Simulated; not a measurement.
# Cu4Si2Mg2S8, PBE: a self-consistent calculation at fixed positions

Program: an electronic-structure code (development build), plane waves with its own PAW datasets. The cell is a slab in vacuum. It was generated, and needn't be a real material.

## Input

Lengths are in Å, energies in eV and positions fractional. Keys for the starting density, mixing and convergence are left out.

```yaml
crystal:
  lattice:
    - [6.483425, 0.0, 0.0]
    - [-0.047034, 9.798965, 0.0]
    - [0.0, 0.0, 20.25828586]
  atoms:
    - { symbol: Cu, position: [0.830365, 0.192544, 0.42592179] }
    - { symbol: Cu, position: [0.145391, 0.977676, 0.54097335] }
    - { symbol: Cu, position: [0.827214, 0.451558, 0.54632556] }
    - { symbol: Cu, position: [0.188576, 0.699306, 0.41753435] }
    - { symbol: Si, position: [0.659541, 0.818445, 0.4785788] }
    - { symbol: Si, position: [0.307648, 0.330558, 0.47601861] }
    - { symbol: Mg, position: [0.355687, 0.626321, 0.59917821] }
    - { symbol: Mg, position: [0.661956, 0.142492, 0.60722996] }
    - { symbol: S, position: [0.871364, 0.92004, 0.55540648] }
    - { symbol: S, position: [0.154057, 0.137015, 0.45360275] }
    - { symbol: S, position: [0.846568, 0.651891, 0.45989367] }
    - { symbol: S, position: [0.174258, 0.431691, 0.56468572] }
    - { symbol: S, position: [0.70499, 0.976853, 0.40101275] }
    - { symbol: S, position: [0.334405, 0.459671, 0.39277004] }
    - { symbol: S, position: [0.366603, 0.769634, 0.5072715] }
    - { symbol: S, position: [0.624008, 0.289982, 0.50043787] }
kpoints:
  mp_grid: { grid: [3, 2, 1], shift: [0.5, 0.5, 0.0] }
magnetization:
  spin_polarized: false
scf:
  occupations: { method: fermi_dirac }
hamiltonian:
  pseudopotentials: { kind: paw }
  xc: pbe
basis:
  ecutwfc: 420
efield:
  axis: 3
  dipole_correction: true
```

## Result

- Free energy: -38836.7173 eV per cell, -2427.2948 eV per atom (its zero depends on the PAW datasets)
- Energy extrapolated to zero smearing: -38836.5453 eV per cell
- Valence electrons: 152
- k-points at the start of the run: 3
- Spin: not polarised

Electrons near each atom are the smooth valence density's integral over a sphere (radii in Å: Cu 1.40, Si 1.40, Mg 1.40, S 1.32). The spheres may overlap, only waves up to 11 Å⁻¹ are summed, and the values aren't ionic charges.

| Atom | Electrons |
|---|---|
| Cu 1 | 18.55 |
| Cu 2 | 18.89 |
| Cu 3 | 18.41 |
| Cu 4 | 18.26 |
| Si 5 | 3.98 |
| Si 6 | 3.90 |
| Mg 7 | 8.92 |
| Mg 8 | 8.65 |
| S 9 | 5.74 |
| S 10 | 5.40 |
| S 11 | 5.40 |
| S 12 | 5.44 |
| S 13 | 5.26 |
| S 14 | 5.29 |
| S 15 | 5.59 |
| S 16 | 5.53 |

Long-wave Fourier components of the smooth valence density, as its integral over the cell times exp(-iG·r), in electrons:

| h k l | d, Å | Re | Im |
|---|---|---|---|
| 0 0 1 | 20.258 | -136 | -2.63 |
| 0 0 2 | 10.129 | 95.8 | 3.67 |
| 0 1 0 | 9.799 | 0.10 | -3.03 |
| 0 1 1 | 8.821 | 1.31 | 1.80 |
| 0 1 -1 | 8.821 | -2.25 | 3.67 |
| 0 1 2 | 7.043 | -1.08 | 0.04 |
| 0 1 -2 | 7.043 | 3.90 | -4.15 |
| 0 0 3 | 6.753 | -44.6 | -2.00 |
| 1 0 0 | 6.483 | 22.3 | 0.62 |
| 1 0 1 | 6.175 | -24.3 | -5.51 |
| 1 0 -1 | 6.175 | -19.9 | 3.91 |
| 0 1 3 | 5.560 | -0.85 | -1.88 |
| 0 1 -3 | 5.560 | -4.19 | 4.75 |
| 1 0 2 | 5.461 | 23.5 | 8.27 |

This state isn't known to be the ground state.
